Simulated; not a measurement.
# I8B2Nd2, PBE: a self-consistent calculation at fixed positions

Program: an electronic-structure code (development build), plane waves with its own PAW datasets. The cell is a known structure type with other elements put in, then strained and with its atoms displaced. It was generated, and needn't be a real material.

## Input

Lengths are in Å, energies in eV and positions fractional. Keys for the starting density, mixing and convergence are left out.

```yaml
crystal:
  lattice:
    - [6.976137, -0.016138, 0.021308]
    - [-3.502045, 6.015431, -0.01024]
    - [0.029328, 0.000658, 9.566618]
  atoms:
    - { symbol: I, position: [0.313972, 0.661138, 0.978768] }
    - { symbol: I, position: [0.662831, 0.30301, 0.00857] }
    - { symbol: B, position: [0.328575, 0.679027, 0.493013] }
    - { symbol: B, position: [0.673844, 0.353081, 0.512178] }
    - { symbol: Nd, position: [0.994794, 0.014116, 0.499871] }
    - { symbol: Nd, position: [0.985305, 0.975298, 0.000239] }
    - { symbol: I, position: [0.524474, 0.006903, 0.272484] }
    - { symbol: I, position: [0.496213, 0.507357, 0.298102] }
    - { symbol: I, position: [0.974801, 0.481463, 0.304604] }
    - { symbol: I, position: [0.031211, 0.530221, 0.733069] }
    - { symbol: I, position: [0.474284, 0.469955, 0.71629] }
    - { symbol: I, position: [0.530523, 0.012418, 0.704145] }
kpoints:
  mp_grid: { grid: [3, 3, 2], shift: [0.0, 0.5, 0.0] }
magnetization:
  spin_polarized: false
scf:
  occupations: { method: fermi_dirac }
  lower_state_search: "off"
hamiltonian:
  pseudopotentials: { kind: paw }
  xc: pbe
basis:
  ecutwfc: 420
```

## Result

- Free energy: -75066.6908 eV per cell, -6255.5576 eV per atom (its zero depends on the PAW datasets)
- Energy extrapolated to zero smearing: -75065.7990 eV per cell
- Valence electrons: 170
- k-points at the start of the run: 10
- Spin: not polarised

Electrons near each atom are the smooth valence density's integral over a sphere (radii in Å: I 1.40, B 1.15, Nd 1.40). The spheres may overlap, only waves up to 11 Å⁻¹ are summed, and the values aren't ionic charges.

| Atom | Electrons |
|---|---|
| I 1 | 15.08 |
| I 2 | 15.07 |
| B 3 | 2.06 |
| B 4 | 2.09 |
| Nd 5 | 11.37 |
| Nd 6 | 11.38 |
| I 7 | 15.05 |
| I 8 | 15.05 |
| I 9 | 15.06 |
| I 10 | 15.07 |
| I 11 | 15.06 |
| I 12 | 15.05 |

Long-wave Fourier components of the smooth valence density, as its integral over the cell times exp(-iG·r), in electrons:

| h k l | d, Å | Re | Im |
|---|---|---|---|
| 0 0 1 | 9.566 | 4.31 | 2.03 |
| 1 -1 0 | 6.045 | -27.8 | 4.54 |
| 1 0 0 | 6.021 | -23.2 | 2.23 |
| 0 1 0 | 6.007 | -22.3 | -3.27 |
| 1 -1 1 | 5.122 | -10.7 | -2.38 |
| 1 0 1 | 5.108 | 4.43 | -0.55 |
| 1 -1 -1 | 5.098 | -8.35 | -1.25 |
| 0 1 1 | 5.088 | -5.00 | -0.13 |
| 0 1 -1 | 5.087 | 0.08 | 3.74 |
| 1 0 -1 | 5.083 | -12.1 | -1.78 |
| 0 0 2 | 4.783 | -21.4 | 6.18 |
| 1 -1 2 | 3.761 | 18.2 | -2.84 |
| 1 0 2 | 3.755 | 28.0 | 5.34 |
| 0 1 2 | 3.742 | 19.8 | -10.3 |

This state isn't known to be the ground state.
